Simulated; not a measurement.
# O6Ba2YRu, a composed functional: a self-consistent calculation at fixed positions

Program: an electronic-structure code (development build), plane waves with its own PAW datasets. The cell is disordered. It was generated, and needn't be a real material.

## Input

Lengths are in Å, energies in eV and positions fractional. Keys for the starting density, mixing and convergence are left out.

```yaml
crystal:
  lattice:
    - [4.144418, -0.897666, 0.044066]
    - [-0.496389, 6.254761, -0.714859]
    - [0.866572, 1.179077, 6.127118]
  atoms:
    - { symbol: O, position: [0.514322, 0.366935, 0.603197] }
    - { symbol: O, position: [0.896694, 0.996576, 0.271458] }
    - { symbol: O, position: [0.74816, 0.779445, 0.12978] }
    - { symbol: O, position: [0.741255, 0.526191, 0.811508] }
    - { symbol: O, position: [0.888642, 0.351056, 0.661673] }
    - { symbol: O, position: [0.964916, 0.309895, 0.321531] }
    - { symbol: Ba, position: [0.488103, 0.12975, 0.060257] }
    - { symbol: Ba, position: [0.970774, 0.944562, 0.670853] }
    - { symbol: "Y", position: [0.229699, 0.581164, 0.000615] }
    - { symbol: Ru, position: [0.369821, 0.649407, 0.4743] }
kpoints:
  mp_grid: { grid: [5, 3, 3], shift: [0.0, 0.5, 0.0] }
magnetization:
  spin_polarized: false
scf:
  occupations: { method: fermi_dirac }
  lower_state_search: "off"
hamiltonian:
  pseudopotentials: { kind: paw }
  xc: { exchange: { rpbe: 0.62, b88: 0.38 }, correlation: lyp }
total_charge: 2
basis:
  ecutwfc: 420
```

## Result

- Free energy: -25092.4650 eV per cell, -2509.2465 eV per atom (its zero depends on the PAW datasets)
- Energy extrapolated to zero smearing: -25092.3173 eV per cell
- Valence electrons: 81
- k-points at the start of the run: 23
- Spin: not polarised

Electrons near each atom are the smooth valence density's integral over a sphere (radii in Å: O 0.95, Ba 1.40, Y 1.40, Ru 1.40). The spheres may overlap, only waves up to 11 Å⁻¹ are summed, and the values aren't ionic charges.

| Atom | Electrons |
|---|---|
| O 1 | 5.37 |
| O 2 | 5.45 |
| O 3 | 5.49 |
| O 4 | 5.54 |
| O 5 | 5.38 |
| O 6 | 5.36 |
| Ba 7 | 7.37 |
| Ba 8 | 7.39 |
| Y 9 | 8.66 |
| Ru 10 | 14.56 |

Long-wave Fourier components of the smooth valence density, as its integral over the cell times exp(-iG·r), in electrons:

| h k l | d, Å | Re | Im |
|---|---|---|---|
| 0 0 1 | 6.234 | -6.41 | -0.02 |
| 0 1 0 | 6.018 | -11.9 | 5.29 |
| 0 1 1 | 4.562 | 7.80 | -9.00 |
| 0 1 -1 | 4.130 | 2.35 | 9.38 |
| 1 0 0 | 4.027 | 0.20 | 3.25 |
| 1 -1 0 | 3.929 | 1.24 | 12.4 |
| 1 0 1 | 3.602 | -1.02 | 2.29 |
| 1 -1 1 | 3.420 | 11.9 | -10.0 |
| 1 -1 -1 | 3.236 | -14.7 | -7.68 |
| 1 0 -1 | 3.200 | 3.24 | 5.42 |
| 0 0 2 | 3.117 | 4.00 | -7.38 |
| 0 2 0 | 3.009 | 1.67 | -3.34 |
| 1 1 0 | 2.965 | 13.2 | 1.13 |
| 0 1 2 | 2.887 | -11.4 | 4.78 |

This state isn't known to be the ground state.
